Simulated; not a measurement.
# TeNb2, a composed functional: a self-consistent calculation at fixed positions

Program: an electronic-structure code (development build), plane waves with its own PAW datasets. The cell is a known structure type with other elements put in, at an estimated volume. It was generated, and needn't be a real material.

## Input

Lengths are in Å, energies in eV and positions fractional. Keys for the starting density, mixing and convergence are left out.

```yaml
crystal:
  lattice:
    - [0.0, 3.50722225, 3.50722225]
    - [3.50722225, 0.0, 3.50722225]
    - [3.50722225, 3.50722225, 0.0]
  atoms:
    - { symbol: Te, position: [0.0, 0.0, 0.0] }
    - { symbol: Nb, position: [0.25, 0.25, 0.25] }
    - { symbol: Nb, position: [0.75, 0.75, 0.75] }
kpoints:
  mp_grid: { grid: [5, 5, 5], shift: [0.0, 0.0, 0.0] }
magnetization:
  spin_polarized: false
scf:
  occupations: { method: fermi_dirac }
  lower_state_search: "off"
hamiltonian:
  pseudopotentials: { kind: paw }
  xc:
    exchange: { pbe: { weight: 1.0, kappa: 1.14, mu: 0.1128 } }
    correlation: lyp
basis:
  ecutwfc: 420
```

## Result

- Free energy: -15834.7330 eV per cell, -5278.2443 eV per atom (its zero depends on the PAW datasets)
- Energy extrapolated to zero smearing: -15834.6209 eV per cell
- Valence electrons: 42
- k-points at the start of the run: 10
- Spin: not polarised

Electrons near each atom are the smooth valence density's integral over a sphere (radii in Å: Te 1.40, Nb 1.40). The spheres may overlap, only waves up to 11 Å⁻¹ are summed, and the values aren't ionic charges.

| Atom | Electrons |
|---|---|
| Te 1 | 14.16 |
| Nb 2 | 11.02 |
| Nb 3 | 11.02 |

Long-wave Fourier components of the smooth valence density, as its integral over the cell times exp(-iG·r), in electrons:

| h k l | d, Å | Re | Im |
|---|---|---|---|
| 0 0 1 | 4.050 | 11.5 | 0.00 |
| 0 1 0 | 4.050 | 11.5 | 0.00 |
| 1 0 0 | 4.050 | 11.5 | 0.00 |
| 1 1 1 | 4.050 | 11.5 | 0.00 |
| 0 1 1 | 3.507 | -5.09 | 0.00 |
| 1 0 1 | 3.507 | -5.09 | 0.00 |
| 1 1 0 | 3.507 | -5.09 | 0.00 |
| 0 1 -1 | 2.480 | 18.4 | 0.00 |
| 1 0 -1 | 2.480 | 18.4 | 0.00 |
| 1 1 2 | 2.480 | 18.4 | 0.00 |
| 1 2 1 | 2.480 | 18.4 | 0.00 |
| 1 -1 0 | 2.480 | 18.4 | 0.00 |
| 2 1 1 | 2.480 | 18.4 | 0.00 |
| 0 1 2 | 2.115 | 6.34 | 0.00 |

This state isn't known to be the ground state.
